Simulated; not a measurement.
# Cl8Ag2Au2, PBE: a self-consistent calculation at fixed positions

Program: an electronic-structure code (development build), plane waves with its own PAW datasets. The cell is strained, with displaced atoms. It was generated, and needn't be a real material.

## Input

Lengths are in Å, energies in eV and positions fractional. Keys for the starting density, mixing and convergence are left out.

```yaml
crystal:
  lattice:
    - [0.075144, 4.178977, 0.065525]
    - [3.241597, -1.945188, 5.70836]
    - [10.386683, 2.187478, -5.441853]
  atoms:
    - { symbol: Cl, position: [0.304904, 0.108694, 0.137477] }
    - { symbol: Cl, position: [0.795857, 0.375741, 0.374133] }
    - { symbol: Cl, position: [0.726844, 0.888499, 0.859849] }
    - { symbol: Cl, position: [0.234581, 0.649399, 0.64279] }
    - { symbol: Cl, position: [0.245562, 0.323068, 0.91226] }
    - { symbol: Cl, position: [0.335383, 0.184345, 0.572099] }
    - { symbol: Cl, position: [0.730701, 0.697171, 0.094186] }
    - { symbol: Cl, position: [0.65782, 0.848853, 0.425053] }
    - { symbol: Ag, position: [0.741543, 0.212607, 0.746795] }
    - { symbol: Ag, position: [0.291869, 0.774255, 0.246275] }
    - { symbol: Au, position: [0.038414, 0.992713, 0.996972] }
    - { symbol: Au, position: [0.514312, 0.502272, 0.496129] }
kpoints:
  mp_grid: { grid: [5, 3, 2], shift: [0.0, 0.0, 0.5] }
magnetization:
  spin_polarized: false
scf:
  occupations: { method: fermi_dirac }
  lower_state_search: "off"
hamiltonian:
  pseudopotentials: { kind: paw }
  xc: pbe
basis:
  ecutwfc: 420
```

## Result

- Free energy: -50118.5167 eV per cell, -4176.5431 eV per atom (its zero depends on the PAW datasets)
- Energy extrapolated to zero smearing: -50118.5133 eV per cell
- Valence electrons: 132
- k-points at the start of the run: 15
- Spin: not polarised

Electrons near each atom are the smooth valence density's integral over a sphere (radii in Å: Cl 1.28, Ag 1.40, Au 1.40). The spheres may overlap, only waves up to 11 Å⁻¹ are summed, and the values aren't ionic charges.

| Atom | Electrons |
|---|---|
| Cl 1 | 6.29 |
| Cl 2 | 6.55 |
| Cl 3 | 6.25 |
| Cl 4 | 6.23 |
| Cl 5 | 6.16 |
| Cl 6 | 6.22 |
| Cl 7 | 6.25 |
| Cl 8 | 6.14 |
| Ag 9 | 17.78 |
| Ag 10 | 17.85 |
| Au 11 | 18.06 |
| Au 12 | 18.31 |

Long-wave Fourier components of the smooth valence density, as its integral over the cell times exp(-iG·r), in electrons:

| h k l | d, Å | Re | Im |
|---|---|---|---|
| 0 0 1 | 11.701 | -0.96 | 0.13 |
| 0 1 0 | 6.603 | 9.30 | 1.70 |
| 0 0 2 | 5.850 | 7.66 | -0.02 |
| 0 1 1 | 5.831 | 65.4 | 3.26 |
| 0 1 -1 | 5.674 | 3.61 | 0.35 |
| 0 1 2 | 4.450 | -2.40 | -1.89 |
| 0 1 -2 | 4.311 | -7.98 | -0.19 |
| 1 0 1 | 3.990 | 8.47 | -1.15 |
| 1 0 0 | 3.958 | -10.8 | -1.64 |
| 0 0 3 | 3.900 | -3.59 | -1.64 |
| 1 -1 1 | 3.881 | 1.71 | -1.97 |
| 1 -1 0 | 3.874 | 6.89 | 0.78 |
| 1 0 2 | 3.619 | -13.2 | -0.13 |
| 1 0 -1 | 3.546 | 46.6 | -9.02 |

This state isn't known to be the ground state.
